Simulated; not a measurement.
# NbH4, r2SCAN: a self-consistent calculation at fixed positions

Program: an electronic-structure code (development build), plane waves with its own PAW datasets. The system is an isolated atom, molecule or cluster in a periodic box.

## Input

Lengths are in Å, energies in eV and positions fractional. Keys for the starting density, mixing and convergence are left out.

```yaml
crystal:
  lattice:
    - [11.764557, 0.0, 0.0]
    - [0.0, 11.764557, 0.0]
    - [0.0, 0.0, 11.764557]
  atoms:
    - { symbol: Nb, position: [0.5, 0.5, 0.5] }
    - { symbol: H, position: [0.590065793, 0.590065793, 0.590065793] }
    - { symbol: H, position: [0.590065793, 0.409934207, 0.409934207] }
    - { symbol: H, position: [0.409934207, 0.590065793, 0.409934207] }
    - { symbol: H, position: [0.409934207, 0.409934207, 0.590065793] }
kpoints:
  mp_grid: { grid: [1, 1, 1], shift: [0.0, 0.0, 0.0] }
magnetization:
  spin_polarized: false
scf:
  occupations: { method: fermi_dirac }
  lower_state_search: "off"
hamiltonian:
  pseudopotentials: { kind: paw }
  xc: r2scan
total_charge: 1
basis:
  ecutwfc: 500
```

## Result

- Free energy: -4616.2906 eV per cell, -923.2581 eV per atom (its zero depends on the PAW datasets)
- Energy extrapolated to zero smearing: -4616.2906 eV per cell
- Valence electrons: 16
- k-points at the start of the run: 1
- Spin: not polarised

Electrons near each atom are the smooth valence density's integral over a sphere (radii in Å: Nb 1.40, H 0.66). The spheres may overlap, only waves up to 11 Å⁻¹ are summed, and the values aren't ionic charges.

| Atom | Electrons |
|---|---|
| Nb 1 | 10.96 |
| H 2 | 0.63 |
| H 3 | 0.63 |
| H 4 | 0.63 |
| H 5 | 0.63 |

Long-wave Fourier components of the smooth valence density, as its integral over the cell times exp(-iG·r), in electrons:

| h k l | d, Å | Re | Im |
|---|---|---|---|
| 0 0 1 | 11.765 | -14.8 | 0.00 |
| 0 1 0 | 11.765 | -14.8 | 0.00 |
| 1 0 0 | 11.765 | -14.8 | 0.00 |
| 0 1 1 | 8.319 | 13.7 | 0.00 |
| 0 1 -1 | 8.319 | 13.7 | 0.00 |
| 1 0 1 | 8.319 | 13.7 | 0.00 |
| 1 0 -1 | 8.319 | 13.7 | 0.00 |
| 1 1 0 | 8.319 | 13.7 | 0.00 |
| 1 -1 0 | 8.319 | 13.7 | 0.00 |
| 1 1 1 | 6.792 | -12.8 | -0.59 |
| 1 1 -1 | 6.792 | -12.8 | 0.59 |
| 1 -1 1 | 6.792 | -12.8 | 0.59 |
| 1 -1 -1 | 6.792 | -12.8 | -0.59 |
| 0 0 2 | 5.882 | 11.7 | 0.00 |

This state isn't known to be the ground state.
